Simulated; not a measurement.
# LaCuGa3, PBE0: a self-consistent calculation at fixed positions

Program: an electronic-structure code (development build), plane waves with its own PAW datasets. The cell matches entry 4344611 of the Crystallography Open Database, at 0.977 times its volume per atom.

## Input

Lengths are in Å, energies in eV and positions fractional. Keys for the starting density, mixing and convergence are left out.

```yaml
crystal:
  lattice:
    - [0.0, 4.250996, 0.0]
    - [4.250996, 0.0, 0.0]
    - [2.125498, 2.125498, -5.184216]
  atoms:
    - { symbol: La, position: [0.1336, 0.1336, 0.7328] }
    - { symbol: Cu, position: [0.5204, 0.5204, 0.9592] }
    - { symbol: Ga, position: [0.8827, 0.3827, 0.2346] }
    - { symbol: Ga, position: [0.3827, 0.8827, 0.2346] }
    - { symbol: Ga, position: [0.7515, 0.7515, 0.497] }
kpoints:
  mp_grid: { grid: [3, 3, 2], shift: [0, 0, 0] }
magnetization:
  spin_polarized: false
scf:
  occupations: { method: fermi_dirac }
hamiltonian:
  pseudopotentials: { kind: paw }
  xc: pbe0
basis:
  ecutwfc: 420
```

## Result

The hybrid ran on the mesh above. Its free energy and density were then corrected to a 5×5×4 mesh, by adding the change that a PBE run showed between the two meshes.

- Free energy: -24231.0056 eV per cell, -4846.2011 eV per atom (its zero depends on the PAW datasets)
- Valence electrons: 69
- k-points at the start of the run: 8
- Spin: not polarised

Electrons near each atom are the smooth valence density's integral over a sphere (radii in Å: La 1.40, Cu 1.40, Ga 1.40). The spheres may overlap, only waves up to 11 Å⁻¹ are summed, and the values aren't ionic charges.

| Atom | Electrons |
|---|---|
| La 1 | 8.14 |
| Cu 2 | 18.80 |
| Ga 3 | 12.17 |
| Ga 4 | 12.17 |
| Ga 5 | 12.39 |

Long-wave Fourier components of the smooth valence density, as its integral over the cell times exp(-iG·r), in electrons:

| h k l | d, Å | Re | Im |
|---|---|---|---|
| 0 0 1 | 5.184 | 6.80 | -10.8 |
| 0 1 0 | 3.933 | -12.1 | 8.09 |
| 0 1 1 | 3.933 | -12.1 | -8.11 |
| 1 0 0 | 3.933 | -12.1 | 8.09 |
| 1 0 1 | 3.933 | -12.1 | -8.11 |
| 1 1 1 | 3.006 | 9.40 | 0.00 |
| 1 -1 0 | 3.006 | 9.39 | 0.00 |
| 0 1 2 | 2.682 | -15.6 | 5.17 |
| 0 1 -1 | 2.682 | -15.6 | -5.17 |
| 1 0 2 | 2.682 | -15.6 | 5.17 |
| 1 0 -1 | 2.682 | -15.6 | -5.17 |
| 1 1 0 | 2.600 | 2.84 | -22.9 |
| 1 1 2 | 2.600 | 2.85 | 22.9 |
| 1 -1 1 | 2.600 | 2.84 | 22.8 |

This state isn't known to be the ground state.
